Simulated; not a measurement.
# Fe2, PBE with spin-orbit coupling: a self-consistent calculation at fixed positions

Program: an electronic-structure code (development build), plane waves with its own PAW datasets. The cell is a known structure type with other elements put in, at an estimated volume. It was generated, and needn't be a real material.

## Input

Lengths are in Å, energies in eV and positions fractional. Keys for the starting density, mixing and convergence are left out.

```yaml
crystal:
  lattice:
    - [2.77647038, 0.11063549, -0.05234279]
    - [-0.0263091, 2.77646846, -0.00507451]
    - [-0.018822, 0.02909898, 2.80607123]
  atoms:
    - { symbol: Fe, position: [0.019669106, 0.985551787, 0.003542705], spin: 2.37, spin_axis: [0.0, 0.0, 1.0] }
    - { symbol: Fe, position: [0.491029791, 0.471379675, 0.499768108], spin: 2.37, spin_axis: [0.88124, 0.0, -0.47268] }
kpoints:
  mp_grid: { grid: [6, 6, 6], shift: [0.0, 0.5, 0.0] }
magnetization:
  noncollinear: true
  spin_orbit: true
scf:
  occupations: { method: fermi_dirac }
hamiltonian:
  pseudopotentials: { kind: paw_fr }
  xc: pbe
basis:
  ecutwfc: 420
```

## Result

The moments were held by a constraint that the input above leaves out: spin_locking {"lock_directions": true}.

- Free energy: -8960.7233 eV per cell, -4480.3616 eV per atom (its zero depends on the PAW datasets)
- Energy extrapolated to zero smearing: -8960.6618 eV per cell
- Valence electrons: 32
- k-points at the start of the run: 216
- Spin: spinor wavefunctions
- Total spin moment of the cell: about (1.5, 0.0, 0.9) μB

Electrons near each atom are the smooth valence density's integral over a sphere (radii in Å: Fe 1.40). The spheres may overlap, only waves up to 11 Å⁻¹ are summed, and the values aren't ionic charges. The spin moments are the program's own, under a smooth weight round each atom that overlaps its neighbours', so an atom can show some of a neighbour's spin and they needn't add up to the total.

| Atom | Electrons | Spin moment (x, y, z), μB |
|---|---|---|
| Fe 1 | 16.20 | 0.04, 0.00, 1.66 |
| Fe 2 | 16.20 | 1.48, 0.00, -0.75 |

Long-wave Fourier components of the smooth valence density, as its integral over the cell times exp(-iG·r), in electrons:

| h k l | d, Å | Re | Im |
|---|---|---|---|
| 0 0 1 | 2.805 | 0.00 | -0.26 |
| 1 0 0 | 2.777 | -0.07 | -1.98 |
| 0 1 0 | 2.775 | 0.13 | -0.97 |
| 1 0 -1 | 1.999 | 16.6 | -0.39 |
| 1 1 0 | 1.994 | 16.4 | 1.67 |
| 0 1 1 | 1.982 | 16.4 | 2.06 |
| 0 1 -1 | 1.964 | 16.2 | 2.38 |
| 1 0 1 | 1.949 | 16.1 | -0.71 |
| 1 -1 0 | 1.934 | 15.9 | -2.71 |
| 1 1 -1 | 1.634 | 0.18 | -1.61 |
| 1 1 1 | 1.616 | 0.17 | -1.90 |
| 1 -1 -1 | 1.610 | -0.07 | -0.43 |
| 1 -1 1 | 1.574 | -0.13 | -0.71 |
| 0 0 2 | 1.403 | 10.6 | -0.22 |
